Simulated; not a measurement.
# Au4Sb8, r2SCAN: a self-consistent calculation at fixed positions

Program: an electronic-structure code (development build), plane waves with its own PAW datasets. The cell is disordered. It was generated, and needn't be a real material.

## Input

Lengths are in Å, energies in eV and positions fractional. Keys for the starting density, mixing and convergence are left out.

```yaml
crystal:
  lattice:
    - [5.482354, 0.147328, 0.303969]
    - [0.521053, 7.358567, 0.180821]
    - [-0.431721, -0.090507, 7.923357]
  atoms:
    - { symbol: Au, position: [0.921793, 0.007916, 0.433958] }
    - { symbol: Au, position: [0.090504, 0.577598, 0.478899] }
    - { symbol: Au, position: [0.032962, 0.747895, 0.134817] }
    - { symbol: Au, position: [0.213969, 0.264598, 0.244874] }
    - { symbol: Sb, position: [0.289529, 0.439975, 0.906823] }
    - { symbol: Sb, position: [0.437106, 0.88698, 0.342176] }
    - { symbol: Sb, position: [0.708942, 0.135349, 0.097484] }
    - { symbol: Sb, position: [0.585468, 0.615251, 0.631835] }
    - { symbol: Sb, position: [0.501255, 0.213568, 0.614829] }
    - { symbol: Sb, position: [0.996907, 0.957801, 0.806585] }
    - { symbol: Sb, position: [0.527993, 0.785374, 0.976501] }
    - { symbol: Sb, position: [0.634847, 0.500293, 0.266053] }
kpoints:
  mp_grid: { grid: [4, 3, 3], shift: [0.0, 0.5, 0.5] }
magnetization:
  spin_polarized: false
scf:
  occupations: { method: gaussian, width: 0.1804 }
  lower_state_search: "off"
hamiltonian:
  pseudopotentials: { kind: paw }
  xc: r2scan
basis:
  ecutwfc: 500
```

## Result

- Free energy: -104642.6488 eV per cell, -8720.2207 eV per atom (its zero depends on the PAW datasets)
- Energy extrapolated to zero smearing: -104642.6024 eV per cell
- Valence electrons: 196
- k-points at the start of the run: 19
- Spin: not polarised

Electrons near each atom are the smooth valence density's integral over a sphere (radii in Å: Au 1.40, Sb 1.40). The spheres may overlap, only waves up to 11 Å⁻¹ are summed, and the values aren't ionic charges.

| Atom | Electrons |
|---|---|
| Au 1 | 17.77 |
| Au 2 | 17.72 |
| Au 3 | 17.80 |
| Au 4 | 17.76 |
| Sb 5 | 12.95 |
| Sb 6 | 13.03 |
| Sb 7 | 13.00 |
| Sb 8 | 13.02 |
| Sb 9 | 12.92 |
| Sb 10 | 12.92 |
| Sb 11 | 13.04 |
| Sb 12 | 12.98 |

Long-wave Fourier components of the smooth valence density, as its integral over the cell times exp(-iG·r), in electrons:

| h k l | d, Å | Re | Im |
|---|---|---|---|
| 0 0 1 | 7.935 | -8.90 | -31.7 |
| 0 1 0 | 7.343 | 2.22 | 13.5 |
| 1 0 0 | 5.466 | -1.00 | -6.97 |
| 0 1 1 | 5.415 | 1.17 | 1.20 |
| 0 1 -1 | 5.365 | 5.67 | 7.10 |
| 1 1 0 | 4.607 | 9.08 | 27.8 |
| 1 0 -1 | 4.502 | -2.25 | 9.17 |
| 1 0 1 | 4.501 | -7.94 | -12.4 |
| 1 -1 0 | 4.191 | 20.6 | 7.71 |
| 1 1 1 | 3.994 | -3.64 | 14.4 |
| 1 1 -1 | 3.975 | 6.08 | -6.67 |
| 0 0 2 | 3.968 | 3.07 | -0.26 |
| 1 -1 -1 | 3.714 | 5.04 | -2.56 |
| 1 -1 1 | 3.698 | -2.29 | 20.3 |

This state isn't known to be the ground state.
